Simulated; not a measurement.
# O6Cu2Ge2, PBE: a self-consistent calculation at fixed positions

Program: an electronic-structure code (development build), plane waves with its own PAW datasets. The cell matches entry 1520902 of the Crystallography Open Database, at 1.048 times its volume per atom.

## Input

Lengths are in Å, energies in eV and positions fractional. Keys for the starting density, mixing and convergence are left out.

```yaml
crystal:
  lattice:
    - [4.796588, 0.0, 0.0]
    - [0.0, 8.017573, 0.0]
    - [0.0, 0.0, 2.959536]
  atoms:
    - { symbol: O, position: [0.2672, 0.0753, 0.5] }
    - { symbol: O, position: [0.7328, 0.9247, 0.5] }
    - { symbol: O, position: [0.2672, 0.4247, 0.5] }
    - { symbol: O, position: [0.7328, 0.5753, 0.5] }
    - { symbol: Cu, position: [0.5, 0.0, 0.0] }
    - { symbol: Cu, position: [0.5, 0.5, 0.0] }
    - { symbol: Ge, position: [0.0515, 0.25, 0.5] }
    - { symbol: Ge, position: [0.9485, 0.75, 0.5] }
    - { symbol: O, position: [0.8425, 0.25, 0.0] }
    - { symbol: O, position: [0.1575, 0.75, 0.0] }
kpoints:
  mp_grid: { grid: [4, 3, 6], shift: [0.0, 0.0, 0.0] }
magnetization:
  spin_polarized: false
scf:
  occupations: { method: fermi_dirac }
  lower_state_search: "off"
hamiltonian:
  pseudopotentials: { kind: paw }
  xc: pbe
basis:
  ecutwfc: 420
```

## Result

- Free energy: -25241.1372 eV per cell, -2524.1137 eV per atom (its zero depends on the PAW datasets)
- Energy extrapolated to zero smearing: -25241.0607 eV per cell
- Valence electrons: 102
- k-points at the start of the run: 24
- Spin: not polarised

Electrons near each atom are the smooth valence density's integral over a sphere (radii in Å: O 0.95, Cu 1.40, Ge 1.40). The spheres may overlap, only waves up to 11 Å⁻¹ are summed, and the values aren't ionic charges.

| Atom | Electrons |
|---|---|
| O 1 | 5.76 |
| O 2 | 5.76 |
| O 3 | 5.76 |
| O 4 | 5.76 |
| Cu 5 | 18.96 |
| Cu 6 | 18.96 |
| Ge 7 | 14.90 |
| Ge 8 | 14.90 |
| O 9 | 5.78 |
| O 10 | 5.78 |

Long-wave Fourier components of the smooth valence density, as its integral over the cell times exp(-iG·r), in electrons:

| h k l | d, Å | Re | Im |
|---|---|---|---|
| 1 0 0 | 4.797 | -8.08 | 0.00 |
| 1 1 0 | 4.116 | -7.71 | 0.00 |
| 1 -1 0 | 4.116 | 7.71 | 0.00 |
| 0 2 0 | 4.009 | 12.3 | 0.00 |
| 1 2 0 | 3.076 | -53.4 | 0.00 |
| 1 -2 0 | 3.076 | -53.4 | 0.00 |
| 0 0 1 | 2.959 | 1.09 | 0.00 |
| 1 0 1 | 2.519 | -36.8 | 0.00 |
| 1 0 -1 | 2.519 | -36.8 | 0.00 |
| 1 1 1 | 2.403 | 18.6 | 0.00 |
| 1 1 -1 | 2.403 | 18.6 | 0.00 |
| 1 -1 1 | 2.403 | -18.6 | 0.00 |
| 1 -1 -1 | 2.403 | -18.6 | 0.00 |
| 2 0 0 | 2.398 | 21.6 | 0.00 |

This state isn't known to be the ground state.
